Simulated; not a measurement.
# MnGa, PBE: a self-consistent calculation at fixed positions

Program: an electronic-structure code (development build), plane waves with its own PAW datasets. The cell is a known structure type with other elements put in, then strained and with its atoms displaced. It was generated, and needn't be a real material.

## Input

Lengths are in Å, energies in eV and positions fractional. Keys for the starting density, mixing and convergence are left out.

```yaml
crystal:
  lattice:
    - [-0.011126, 2.437578, 2.438526]
    - [2.448386, -0.015801, 2.443201]
    - [2.439371, 2.433238, -0.006786]
  atoms:
    - { symbol: Mn, position: [0.987602, 0.980681, 0.985695] }
    - { symbol: Ga, position: [0.467836, 0.505445, 0.54662] }
kpoints:
  mp_grid: { grid: [6, 6, 6], shift: [0.5, 0.0, 0.0] }
magnetization:
  spin_polarized: false
scf:
  occupations: { method: fermi_dirac }
  lower_state_search: "off"
hamiltonian:
  pseudopotentials: { kind: paw }
  xc: pbe
basis:
  ecutwfc: 420
```

## Result

- Free energy: -7680.3721 eV per cell, -3840.1860 eV per atom (its zero depends on the PAW datasets)
- Energy extrapolated to zero smearing: -7680.2908 eV per cell
- Valence electrons: 28
- k-points at the start of the run: 108
- Spin: not polarised

Electrons near each atom are the smooth valence density's integral over a sphere (radii in Å: Mn 1.40, Ga 1.40). The spheres may overlap, only waves up to 11 Å⁻¹ are summed, and the values aren't ionic charges.

| Atom | Electrons |
|---|---|
| Mn 1 | 14.66 |
| Ga 2 | 12.44 |

Long-wave Fourier components of the smooth valence density, as the integral over the cell of the density times exp(-iG·r), in electrons:

| h k l | d, Å | Re | Im |
|---|---|---|---|
| 0 1 0 | 2.835 | 1.18 | 1.53 |
| 1 0 0 | 2.828 | 1.40 | -0.99 |
| 0 0 1 | 2.821 | 1.58 | 3.47 |
| 1 1 1 | 2.811 | 0.89 | 3.98 |
| 0 1 1 | 2.449 | 16.4 | -0.68 |
| 1 1 0 | 2.444 | 16.7 | 3.11 |
| 1 0 1 | 2.443 | 16.8 | 0.77 |
| 1 -1 0 | 1.737 | 12.4 | 1.16 |
| 0 1 -1 | 1.732 | 12.3 | 1.77 |
| 1 0 -1 | 1.731 | 11.8 | 2.84 |
| 1 2 1 | 1.729 | 11.9 | 1.57 |
| 2 1 1 | 1.724 | 12.0 | 2.75 |
| 1 1 2 | 1.723 | 11.5 | -0.13 |
| 0 2 1 | 1.480 | -0.07 | 3.51 |

This state isn't known to be the ground state. Spin polarisation was switched off, and a magnetic state may lie much lower.
